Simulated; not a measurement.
# Fe4P2O10, a composed functional: a self-consistent calculation at fixed positions

Program: an electronic-structure code (development build), plane waves with its own PAW datasets. The cell is a slab in vacuum. It was generated, and needn't be a real material.

## Input

Lengths are in Å, energies in eV and positions fractional. Keys for the starting density, mixing and convergence are left out.

```yaml
crystal:
  lattice:
    - [5.407793, 0.0, 0.0]
    - [2.725034, 10.280753, 0.0]
    - [0.0, 0.0, 11.656758]
  atoms:
    - { symbol: Fe, position: [0.380399, 0.252984, 0.168087] }
    - { symbol: Fe, position: [0.981497, 0.541022, 0.029451] }
    - { symbol: Fe, position: [0.473308, 0.04614, 0.030031] }
    - { symbol: Fe, position: [0.481549, 0.540363, 0.027557] }
    - { symbol: P, position: [0.071812, 0.847917, 0.062064] }
    - { symbol: P, position: [0.676399, 0.659081, 0.279886] }
    - { symbol: O, position: [0.804908, 0.390897, 0.005913] }
    - { symbol: O, position: [0.807312, 0.89977, 0.007433] }
    - { symbol: O, position: [0.696475, 0.612046, 0.152073] }
    - { symbol: O, position: [0.286523, 0.896705, 0.00429] }
    - { symbol: O, position: [0.151678, 0.698531, 0.057022] }
    - { symbol: O, position: [0.667431, 0.194304, 0.050728] }
    - { symbol: O, position: [0.052347, 0.898672, 0.191581] }
    - { symbol: O, position: [0.140752, 0.189656, 0.051687] }
    - { symbol: O, position: [0.277453, 0.452303, 0.136259] }
    - { symbol: O, position: [0.475131, 0.049343, 0.206852] }
kpoints:
  mp_grid: { grid: [4, 2, 1], shift: [0.0, 0.5, 0.0] }
magnetization:
  spin_polarized: false
scf:
  occupations: { method: fermi_dirac }
  lower_state_search: "off"
hamiltonian:
  pseudopotentials: { kind: paw }
  xc:
    exchange: { pbe: { weight: 1.0, kappa: 1.087, mu: 0.2512 } }
    correlation: pbe
basis:
  ecutwfc: 420
```

## Result

- Free energy: -25196.0036 eV per cell, -1574.7502 eV per atom (its zero depends on the PAW datasets)
- Energy extrapolated to zero smearing: -25195.6040 eV per cell
- Valence electrons: 134
- k-points at the start of the run: 4
- Spin: not polarised

Electrons near each atom are the smooth valence density's integral over a sphere (radii in Å: Fe 1.40, P 1.39, O 0.95). The spheres may overlap, only waves up to 11 Å⁻¹ are summed, and the values aren't ionic charges.

| Atom | Electrons |
|---|---|
| Fe 1 | 15.27 |
| Fe 2 | 15.38 |
| Fe 3 | 15.37 |
| Fe 4 | 15.37 |
| P 5 | 9.44 |
| P 6 | 5.00 |
| O 7 | 5.36 |
| O 8 | 5.83 |
| O 9 | 5.74 |
| O 10 | 5.81 |
| O 11 | 5.87 |
| O 12 | 5.33 |
| O 13 | 5.65 |
| O 14 | 5.33 |
| O 15 | 5.48 |
| O 16 | 5.32 |

Long-wave Fourier components of the smooth valence density, as its integral over the cell times exp(-iG·r), in electrons:

| h k l | d, Å | Re | Im |
|---|---|---|---|
| 0 0 1 | 11.657 | 102 | -55.1 |
| 0 1 0 | 10.281 | -7.33 | -2.94 |
| 0 1 1 | 7.710 | -13.7 | -0.72 |
| 0 1 -1 | 7.710 | -2.22 | -2.91 |
| 0 0 2 | 5.828 | 50.1 | -57.8 |
| 1 1 0 | 5.233 | -17.7 | 12.6 |
| 1 0 0 | 5.227 | -18.5 | -12.2 |
| 0 2 0 | 5.140 | 22.8 | -15.2 |
| 0 1 2 | 5.070 | -18.6 | 10.8 |
| 0 1 -2 | 5.070 | 0.38 | 1.17 |
| 1 1 1 | 4.774 | 1.08 | 20.6 |
| 1 1 -1 | 4.774 | -20.3 | -3.38 |
| 1 0 1 | 4.770 | -20.1 | 3.52 |
| 1 0 -1 | 4.770 | -0.49 | -20.9 |

This state isn't known to be the ground state.
